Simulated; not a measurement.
# Ce4Se2SO4, r2SCAN: a self-consistent calculation at fixed positions

Program: an electronic-structure code (development build), plane waves with its own PAW datasets. The cell is a crystal's, with a point defect. It was generated, and needn't be a real material.

## Input

Lengths are in Å, energies in eV and positions fractional. Keys for the starting density, mixing and convergence are left out.

```yaml
crystal:
  lattice:
    - [-8.280325, 0.002404, 0.016689]
    - [0.001143, -3.91963, -0.010933]
    - [-0.013282, 1.977327, 6.330459]
  atoms:
    - { symbol: Ce, position: [0.008759, 0.972415, 0.969082] }
    - { symbol: Ce, position: [0.484989, 0.003358, 0.024185] }
    - { symbol: Ce, position: [0.764373, 0.6312, 0.354003] }
    - { symbol: Ce, position: [0.262485, 0.743839, 0.40116] }
    - { symbol: Se, position: [0.615971, 0.365097, 0.704715] }
    - { symbol: Se, position: [0.369594, 0.276008, 0.708183] }
    - { symbol: S, position: [0.999355, 0.310049, 0.593236] }
    - { symbol: O, position: [0.716055, 0.121129, 0.144517] }
    - { symbol: O, position: [0.240985, 0.050267, 0.149445] }
    - { symbol: O, position: [0.990993, 0.605284, 0.179508] }
    - { symbol: O, position: [0.50677, 0.5643, 0.180132] }
kpoints:
  mp_grid: { grid: [2, 5, 3], shift: [0.5, 0.5, 0.0] }
magnetization:
  spin_polarized: false
scf:
  occupations: { method: cold, width: 0.0171 }
  lower_state_search: "off"
hamiltonian:
  pseudopotentials: { kind: paw }
  xc: r2scan
total_charge: 1
basis:
  ecutwfc: 500
```

## Result

- Free energy: -40525.8494 eV per cell, -3684.1681 eV per atom (its zero depends on the PAW datasets)
- Energy extrapolated to zero smearing: -40525.8494 eV per cell
- Valence electrons: 109
- k-points at the start of the run: 15
- Spin: not polarised

Electrons near each atom are the smooth valence density's integral over a sphere (radii in Å: Ce 1.40, Se 1.40, S 1.32, O 0.95). The spheres may overlap, only waves up to 11 Å⁻¹ are summed, and the values aren't ionic charges.

| Atom | Electrons |
|---|---|
| Ce 1 | 9.23 |
| Ce 2 | 9.70 |
| Ce 3 | 9.41 |
| Ce 4 | 9.28 |
| Se 5 | 15.42 |
| Se 6 | 15.61 |
| S 7 | 5.29 |
| O 8 | 5.79 |
| O 9 | 5.75 |
| O 10 | 5.72 |
| O 11 | 5.77 |

Long-wave Fourier components of the smooth valence density, as its integral over the cell times exp(-iG·r), in electrons:

| h k l | d, Å | Re | Im |
|---|---|---|---|
| 1 0 0 | 8.280 | -16.9 | -2.04 |
| 0 0 1 | 6.325 | 4.78 | -1.08 |
| 1 0 1 | 5.036 | 3.76 | -12.4 |
| 1 0 -1 | 5.017 | -2.04 | 13.9 |
| 2 0 0 | 4.140 | 5.07 | 0.29 |
| 0 1 -1 | 3.750 | -9.83 | 6.50 |
| 0 1 0 | 3.738 | -3.78 | -13.1 |
| 2 0 1 | 3.470 | 14.2 | 6.66 |
| 2 0 -1 | 3.458 | 15.0 | -11.0 |
| 1 -1 1 | 3.418 | 9.73 | 12.7 |
| 1 1 -1 | 3.414 | 10.2 | -2.12 |
| 1 1 0 | 3.408 | 6.07 | 4.36 |
| 1 -1 0 | 3.406 | 5.11 | -23.9 |
| 0 0 2 | 3.162 | -16.9 | -20.8 |

This state isn't known to be the ground state.
